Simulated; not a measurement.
# LiHoO4Bi2Br, r2SCAN: a self-consistent calculation at fixed positions

Program: an electronic-structure code (development build), plane waves with its own PAW datasets. The cell is a crystal's, with a point defect. It was generated, and needn't be a real material.

## Input

Lengths are in Å, energies in eV and positions fractional. Keys for the starting density, mixing and convergence are left out.

```yaml
crystal:
  lattice:
    - [3.977454, 0.107012, 0.027429]
    - [0.107012, 4.044149, 0.0035]
    - [0.064842, 0.008275, 9.000789]
  atoms:
    - { symbol: Li, position: [0.986739, 0.991842, 0.510953] }
    - { symbol: Ho, position: [0.013865, 0.991408, 0.003879] }
    - { symbol: O, position: [0.497274, 0.006292, 0.837526] }
    - { symbol: O, position: [0.988761, 0.47046, 0.85863] }
    - { symbol: O, position: [0.480676, 0.98016, 0.164142] }
    - { symbol: O, position: [0.016885, 0.493602, 0.138998] }
    - { symbol: Bi, position: [0.512449, 0.531953, 0.719365] }
    - { symbol: Bi, position: [0.519489, 0.490835, 0.255136] }
    - { symbol: Br, position: [0.674711, 0.545424, 0.488628] }
kpoints:
  mp_grid: { grid: [5, 5, 2], shift: [0.5, 0.5, 0.0] }
magnetization:
  spin_polarized: false
scf:
  occupations: { method: gaussian, width: 0.0334 }
  lower_state_search: standard
hamiltonian:
  pseudopotentials: { kind: paw }
  xc: r2scan
basis:
  ecutwfc: 500
```

## Result

- Free energy: -41417.1219 eV per cell, -4601.9024 eV per atom (its zero depends on the PAW datasets)
- Energy extrapolated to zero smearing: -41417.1092 eV per cell
- Valence electrons: 85
- k-points at the start of the run: 26
- Spin: not polarised

Electrons near each atom are the smooth valence density's integral over a sphere (radii in Å: Li 1.40, Ho 1.40, O 0.95, Bi 1.40, Br 1.40). The spheres may overlap, only waves up to 11 Å⁻¹ are summed, and the values aren't ionic charges.

| Atom | Electrons |
|---|---|
| Li 1 | 2.78 |
| Ho 2 | 18.85 |
| O 3 | 5.66 |
| O 4 | 5.64 |
| O 5 | 5.73 |
| O 6 | 5.72 |
| Bi 7 | 13.12 |
| Bi 8 | 13.17 |
| Br 9 | 7.03 |

Long-wave Fourier components of the smooth valence density, as its integral over the cell times exp(-iG·r), in electrons:

| h k l | d, Å | Re | Im |
|---|---|---|---|
| 0 0 1 | 9.000 | 21.3 | -0.91 |
| 0 0 2 | 4.500 | -4.54 | -3.76 |
| 0 1 0 | 4.040 | -6.04 | 2.86 |
| 1 0 0 | 3.973 | -3.83 | 3.52 |
| 0 1 1 | 3.687 | 17.0 | -0.85 |
| 0 1 -1 | 3.684 | 19.1 | -1.60 |
| 1 0 1 | 3.654 | 17.8 | -5.42 |
| 1 0 -1 | 3.616 | 18.7 | -5.48 |
| 0 1 2 | 3.008 | 27.0 | 1.98 |
| 0 1 -2 | 3.004 | 23.1 | -0.51 |
| 0 0 3 | 3.000 | -2.93 | 0.03 |
| 1 0 2 | 2.999 | 30.0 | 1.71 |
| 1 0 -2 | 2.958 | 32.6 | -0.85 |
| 1 1 0 | 2.911 | 12.7 | -7.22 |

This state isn't known to be the ground state.
